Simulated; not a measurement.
# O6Ba2Co2, PBE +U: a self-consistent calculation at fixed positions

Program: an electronic-structure code (development build), plane waves with its own PAW datasets. The cell matches entry 4124649 of the Crystallography Open Database, at 1.008 times its volume per atom.

## Input

Lengths are in Å, energies in eV and positions fractional. Keys for the starting density, mixing and convergence are left out.

```yaml
crystal:
  lattice:
    - [5.60498614, 0.0, 0.0]
    - [-2.80249307, 4.85405838, 0.0]
    - [0.0, 0.0, 4.83292186]
  atoms:
    - { symbol: O, position: [0.83333, 0.66666, 0.25] }
    - { symbol: O, position: [0.16667, 0.83333, 0.75] }
    - { symbol: O, position: [0.33334, 0.16667, 0.25] }
    - { symbol: O, position: [0.16667, 0.33334, 0.75] }
    - { symbol: O, position: [0.83333, 0.16667, 0.25] }
    - { symbol: O, position: [0.66666, 0.83333, 0.75] }
    - { symbol: Ba, position: [0.3333, 0.6667, 0.25] }
    - { symbol: Ba, position: [0.6666, 0.3333, 0.75] }
    - { symbol: Co, position: [0.0, 0.0, 0.0] }
    - { symbol: Co, position: [0.0, 0.0, 0.5] }
kpoints:
  mp_grid: { grid: [4, 4, 4], shift: [0.0, 0.0, 0.5] }
magnetization:
  spin_polarized: true
scf:
  occupations: { method: cold, width: 0.1539 }
hamiltonian:
  pseudopotentials: { kind: paw }
  xc: pbe
  hubbard:
    projectors: all-electron-ortho-atomic
    sites: [{ species: Co, l: d, u_eff: 5.39 }]
basis:
  ecutwfc: 420
```

## Result

- Free energy: -25551.2213 eV per cell, -2555.1221 eV per atom (its zero depends on the PAW datasets)
- Energy extrapolated to zero smearing: -25551.2290 eV per cell
- Valence electrons: 90
- k-points at the start of the run: 32 (the crystal's symmetry wasn't imposed)
- Spin: collinear
- Total spin moment of the cell: about -2.0 μB

Electrons near each atom are the smooth valence density's integral over a sphere (radii in Å: O 0.95, Ba 1.40, Co 1.39). The spheres may overlap, only waves up to 11 Å⁻¹ are summed, and the values aren't ionic charges. The spin moments are the program's own, from other spheres that don't overlap.

| Atom | Electrons | Spin moment, μB |
|---|---|---|
| O 1 | 5.56 | 0.29 |
| O 2 | 5.56 | 0.28 |
| O 3 | 5.56 | 0.28 |
| O 4 | 5.56 | 0.29 |
| O 5 | 5.56 | 0.28 |
| O 6 | 5.56 | 0.28 |
| Ba 7 | 7.37 | 0.00 |
| Ba 8 | 7.37 | 0.00 |
| Co 9 | 17.12 | -1.80 |
| Co 10 | 17.12 | -1.80 |

Long-wave Fourier components of the smooth valence density, as its integral over the cell times exp(-iG·r), in electrons:

| h k l | d, Å | Re | Im |
|---|---|---|---|
| 1 0 0 | 4.854 | 28.5 | 0.00 |
| 1 -1 0 | 4.854 | 28.5 | 0.00 |
| 0 1 0 | 4.854 | 28.5 | 0.00 |
| 1 0 1 | 3.425 | 0.89 | 0.00 |
| 1 0 -1 | 3.425 | -0.89 | 0.00 |
| 1 -1 1 | 3.425 | -0.89 | 0.00 |
| 1 -1 -1 | 3.425 | 0.89 | 0.00 |
| 0 1 1 | 3.425 | -0.83 | 0.00 |
| 0 1 -1 | 3.425 | 0.83 | 0.00 |
| 2 -1 0 | 2.803 | 21.2 | 0.00 |
| 1 1 0 | 2.803 | 21.3 | 0.00 |
| 1 -2 0 | 2.803 | 21.3 | 0.00 |
| 2 0 0 | 2.427 | 8.64 | 0.00 |
| 2 -2 0 | 2.427 | 8.64 | 0.00 |

This state isn't known to be the ground state.
